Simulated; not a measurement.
# K2Al2Si2O8, PBE: a self-consistent calculation at fixed positions

Program: an electronic-structure code (development build), plane waves with its own PAW datasets. The cell is strained, with displaced atoms. It was generated, and needn't be a real material.

## Input

Lengths are in Å, energies in eV and positions fractional. Keys for the starting density, mixing and convergence are left out.

```yaml
crystal:
  lattice:
    - [2.635036, 4.526445, 0.002555]
    - [-2.612014, 4.513154, -0.013158]
    - [0.026527, -0.010334, 8.893844]
  atoms:
    - { symbol: K, position: [0.023246, 0.003256, 0.246687] }
    - { symbol: K, position: [0.994867, 0.988479, 0.742653] }
    - { symbol: Al, position: [0.342683, 0.312544, 0.074533] }
    - { symbol: Al, position: [0.694249, 0.657354, 0.556077] }
    - { symbol: Si, position: [0.352399, 0.331728, 0.451644] }
    - { symbol: Si, position: [0.644392, 0.656672, 0.950647] }
    - { symbol: O, position: [0.595715, 0.398605, 0.016687] }
    - { symbol: O, position: [0.962731, 0.638967, 0.010024] }
    - { symbol: O, position: [0.375254, 0.989037, 0.01095] }
    - { symbol: O, position: [0.003218, 0.609093, 0.512826] }
    - { symbol: O, position: [0.597919, 0.398823, 0.501916] }
    - { symbol: O, position: [0.38047, 0.01528, 0.496421] }
    - { symbol: O, position: [0.367057, 0.334427, 0.251577] }
    - { symbol: O, position: [0.650615, 0.678513, 0.763153] }
kpoints:
  mp_grid: { grid: [4, 4, 2], shift: [0.5, 0.0, 0.5] }
magnetization:
  spin_polarized: false
scf:
  occupations: { method: fermi_dirac }
  lower_state_search: "off"
hamiltonian:
  pseudopotentials: { kind: paw }
  xc: pbe
basis:
  ecutwfc: 420
```

## Result

- Free energy: -9978.4868 eV per cell, -712.7491 eV per atom (its zero depends on the PAW datasets)
- Energy extrapolated to zero smearing: -9978.4868 eV per cell
- Valence electrons: 80
- k-points at the start of the run: 16
- Spin: not polarised

Electrons near each atom are the smooth valence density's integral over a sphere (radii in Å: K 1.40, Al 1.40, Si 1.40, O 0.95). The spheres may overlap, only waves up to 11 Å⁻¹ are summed, and the values aren't ionic charges.

| Atom | Electrons |
|---|---|
| K 1 | 7.83 |
| K 2 | 7.82 |
| Al 3 | 5.11 |
| Al 4 | 4.83 |
| Si 5 | 6.49 |
| Si 6 | 6.60 |
| O 7 | 5.95 |
| O 8 | 5.77 |
| O 9 | 5.89 |
| O 10 | 5.92 |
| O 11 | 5.96 |
| O 12 | 5.85 |
| O 13 | 5.89 |
| O 14 | 5.83 |

Long-wave Fourier components of the smooth valence density, as the integral over the cell of the density times exp(-iG·r), in electrons:

| h k l | d, Å | Re | Im |
|---|---|---|---|
| 0 0 1 | 8.894 | 0.21 | -1.25 |
| 1 0 0 | 4.548 | -3.13 | -0.46 |
| 0 1 0 | 4.528 | -0.64 | 1.41 |
| 1 1 0 | 4.520 | 0.52 | -0.36 |
| 0 0 2 | 4.447 | 13.1 | -2.78 |
| 1 0 1 | 4.056 | -11.5 | 3.92 |
| 0 1 -1 | 4.045 | 12.3 | 3.01 |
| 1 0 -1 | 4.043 | 10.2 | 0.88 |
| 1 1 -1 | 4.033 | -8.93 | -1.85 |
| 1 1 1 | 4.026 | 9.48 | -3.88 |
| 0 1 1 | 4.025 | -11.3 | 3.20 |
| 1 0 2 | 3.186 | -11.3 | -1.43 |
| 0 1 -2 | 3.183 | -11.8 | 0.37 |
| 1 1 -2 | 3.174 | -13.8 | 0.38 |

This state isn't known to be the ground state.
